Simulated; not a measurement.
# Tl2Os2S, PBEsol: a self-consistent calculation at fixed positions

Program: an electronic-structure code (development build), plane waves with its own PAW datasets. The cell is a known structure type with other elements put in, at an estimated volume. It was generated, and needn't be a real material.

## Input

Lengths are in Å, energies in eV and positions fractional. Keys for the starting density, mixing and convergence are left out.

```yaml
crystal:
  lattice:
    - [3.83466, 0.0, 0.0]
    - [-1.91733, 3.320917, 0.0]
    - [-1.91733, 1.106972, 8.955176]
  atoms:
    - { symbol: Tl, position: [0.10902, 0.89098, 0.32706] }
    - { symbol: Tl, position: [0.89098, 0.10902, 0.67294] }
    - { symbol: Os, position: [0.71648, 0.28352, 0.14944] }
    - { symbol: Os, position: [0.28352, 0.71648, 0.85056] }
    - { symbol: S, position: [0.5, 0.5, 0.5] }
kpoints:
  mp_grid: { grid: [6, 6, 2], shift: [0.5, 0.5, 0.0] }
magnetization:
  spin_polarized: false
scf:
  occupations: { method: fermi_dirac }
  lower_state_search: "off"
hamiltonian:
  pseudopotentials: { kind: paw }
  xc: pbesol
basis:
  ecutwfc: 420
```

## Result

- Free energy: -45968.3193 eV per cell, -9193.6639 eV per atom (its zero depends on the PAW datasets)
- Energy extrapolated to zero smearing: -45968.1665 eV per cell
- Valence electrons: 64
- k-points at the start of the run: 24
- Spin: not polarised

Electrons near each atom are the smooth valence density's integral over a sphere (radii in Å: Tl 1.40, Os 1.40, S 1.32). The spheres may overlap, only waves up to 11 Å⁻¹ are summed, and the values aren't ionic charges.

| Atom | Electrons |
|---|---|
| Tl 1 | 11.47 |
| Tl 2 | 11.47 |
| Os 3 | 14.36 |
| Os 4 | 14.36 |
| S 5 | 5.33 |

Long-wave Fourier components of the smooth valence density, as its integral over the cell times exp(-iG·r), in electrons:

| h k l | d, Å | Re | Im |
|---|---|---|---|
| 0 0 1 | 8.955 | 1.09 | 0.00 |
| 0 0 2 | 4.478 | -14.1 | 0.00 |
| 0 1 0 | 3.296 | 4.57 | 0.00 |
| 1 -1 -1 | 3.296 | 4.57 | 0.00 |
| 1 0 0 | 3.296 | 4.57 | 0.00 |
| 0 1 1 | 3.224 | -11.8 | 0.00 |
| 1 0 -1 | 3.224 | -11.8 | 0.00 |
| 1 -1 0 | 3.224 | -11.8 | 0.00 |
| 0 0 3 | 2.985 | -5.91 | 0.00 |
| 0 1 -1 | 2.977 | 2.04 | 0.00 |
| 1 -1 -2 | 2.977 | 2.04 | 0.00 |
| 1 0 1 | 2.977 | 2.04 | 0.00 |
| 0 1 2 | 2.825 | -29.2 | 0.00 |
| 1 -1 1 | 2.825 | -29.2 | 0.00 |

This state isn't known to be the ground state.
